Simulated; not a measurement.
# Sn4Zn4Ba4, a composed functional: a self-consistent calculation at fixed positions

Program: an electronic-structure code (development build), plane waves with its own PAW datasets. The cell is a crystal's, with a point defect. It was generated, and needn't be a real material.

## Input

Lengths are in Å, energies in eV and positions fractional. Keys for the starting density, mixing and convergence are left out.

```yaml
crystal:
  lattice:
    - [7.016006, 3.96088, 0.031213]
    - [-2.299082, 3.892315, 0.035768]
    - [-0.004771, 0.083759, 9.669381]
  atoms:
    - { symbol: Sn, position: [0.155299, 0.543866, 0.258935] }
    - { symbol: Zn, position: [0.64739, 0.950672, 0.226728] }
    - { symbol: Sn, position: [0.331641, 0.990135, 0.73962] }
    - { symbol: Sn, position: [0.829697, 0.528978, 0.744619] }
    - { symbol: Ba, position: [0.008345, 0.009444, 0.996008] }
    - { symbol: Ba, position: [0.521962, 0.498426, 0.967957] }
    - { symbol: Ba, position: [0.998813, 0.007608, 0.495785] }
    - { symbol: Ba, position: [0.518382, 0.488643, 0.499886] }
    - { symbol: Zn, position: [0.177725, 0.519034, 0.740958] }
    - { symbol: Sn, position: [0.678686, 0.962097, 0.746601] }
    - { symbol: Zn, position: [0.327956, 0.020651, 0.224852] }
    - { symbol: Zn, position: [0.818522, 0.489814, 0.238262] }
kpoints:
  mp_grid: { grid: [3, 4, 2], shift: [0.0, 0.0, 0.5] }
magnetization:
  spin_polarized: false
scf:
  occupations: { method: fermi_dirac }
  lower_state_search: "off"
hamiltonian:
  pseudopotentials: { kind: paw }
  xc: { exchange: r2scan, correlation: pbe }
basis:
  ecutwfc: 500
```

## Result

- Free energy: -61312.1759 eV per cell, -5109.3480 eV per atom (its zero depends on the PAW datasets)
- Energy extrapolated to zero smearing: -61312.0620 eV per cell
- Valence electrons: 144
- k-points at the start of the run: 12
- Spin: not polarised

Electrons near each atom are the smooth valence density's integral over a sphere (radii in Å: Sn 1.40, Zn 1.40, Ba 1.40). The spheres may overlap, only waves up to 11 Å⁻¹ are summed, and the values aren't ionic charges.

| Atom | Electrons |
|---|---|
| Sn 1 | 12.38 |
| Zn 2 | 11.16 |
| Sn 3 | 12.45 |
| Sn 4 | 12.63 |
| Ba 5 | 7.38 |
| Ba 6 | 7.42 |
| Ba 7 | 7.40 |
| Ba 8 | 7.38 |
| Zn 9 | 11.29 |
| Sn 10 | 12.66 |
| Zn 11 | 11.22 |
| Zn 12 | 11.17 |

Long-wave Fourier components of the smooth valence density, as the integral over the cell of the density times exp(-iG·r), in electrons:

| h k l | d, Å | Re | Im |
|---|---|---|---|
| 0 0 1 | 9.668 | 1.20 | 5.21 |
| 1 0 0 | 8.055 | -0.81 | 1.88 |
| 1 0 1 | 6.213 | -4.17 | -0.45 |
| 1 0 -1 | 6.164 | 0.79 | 3.31 |
| 0 0 2 | 4.834 | -59.8 | -7.19 |
| 0 1 0 | 4.519 | -0.28 | 9.36 |
| 1 0 2 | 4.160 | 1.40 | 2.53 |
| 1 0 -2 | 4.130 | 0.59 | -0.86 |
| 0 1 1 | 4.119 | 0.61 | 0.32 |
| 0 1 -1 | 4.070 | 4.99 | -0.11 |
| 2 0 0 | 4.028 | -20.8 | -4.77 |
| 1 -1 0 | 3.975 | -14.5 | -3.41 |
| 1 1 0 | 3.909 | -20.0 | -3.30 |
| 2 0 1 | 3.728 | -5.03 | -3.81 |

This state isn't known to be the ground state.
